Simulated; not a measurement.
# SrSe, BLYP: a self-consistent calculation at fixed positions

Program: an electronic-structure code (development build), plane waves with its own PAW datasets. The cell matches entry 9008729 of the Crystallography Open Database, at 0.983 times its volume per atom.

## Input

Lengths are in Å, energies in eV and positions fractional. Keys for the starting density, mixing and convergence are left out.

```yaml
crystal:
  lattice:
    - [0.0, 3.096972, 3.096972]
    - [3.096972, 0.0, 3.096972]
    - [3.096972, 3.096972, 0.0]
  atoms:
    - { symbol: Sr, position: [0.0, 0.0, 0.0] }
    - { symbol: Se, position: [0.5, 0.5, 0.5] }
kpoints:
  mp_grid: { grid: [5, 5, 5], shift: [0.0, 0.0, 0.0] }
magnetization:
  spin_polarized: false
scf:
  occupations: { method: fermi_dirac }
  lower_state_search: "off"
hamiltonian:
  pseudopotentials: { kind: paw }
  xc: blyp
basis:
  ecutwfc: 420
```

## Result

- Free energy: -9041.0969 eV per cell, -4520.5484 eV per atom (its zero depends on the PAW datasets)
- Energy extrapolated to zero smearing: -9041.0969 eV per cell
- Valence electrons: 26
- k-points at the start of the run: 10
- Spin: not polarised

Electrons near each atom are the smooth valence density's integral over a sphere (radii in Å: Sr 1.40, Se 1.40). The spheres may overlap, only waves up to 11 Å⁻¹ are summed, and the values aren't ionic charges.

| Atom | Electrons |
|---|---|
| Sr 1 | 8.06 |
| Se 2 | 15.18 |

Long-wave Fourier components of the smooth valence density, as its integral over the cell times exp(-iG·r), in electrons:

| h k l | d, Å | Re | Im |
|---|---|---|---|
| 0 1 0 | 3.576 | -6.63 | 0.00 |
| 1 0 0 | 3.576 | -6.63 | 0.00 |
| 0 0 1 | 3.576 | -6.63 | 0.00 |
| 1 1 1 | 3.576 | -6.63 | 0.00 |
| 0 1 1 | 3.097 | 16.0 | 0.00 |
| 1 0 1 | 3.097 | 16.0 | 0.00 |
| 1 1 0 | 3.097 | 16.0 | 0.00 |
| 0 1 -1 | 2.190 | 11.3 | 0.00 |
| 1 0 -1 | 2.190 | 11.3 | 0.00 |
| 1 1 2 | 2.190 | 11.3 | 0.00 |
| 1 2 1 | 2.190 | 11.3 | 0.00 |
| 1 -1 0 | 2.190 | 11.3 | 0.00 |
| 2 1 1 | 2.190 | 11.3 | 0.00 |
| 0 2 1 | 1.867 | -5.24 | 0.00 |

This state isn't known to be the ground state.
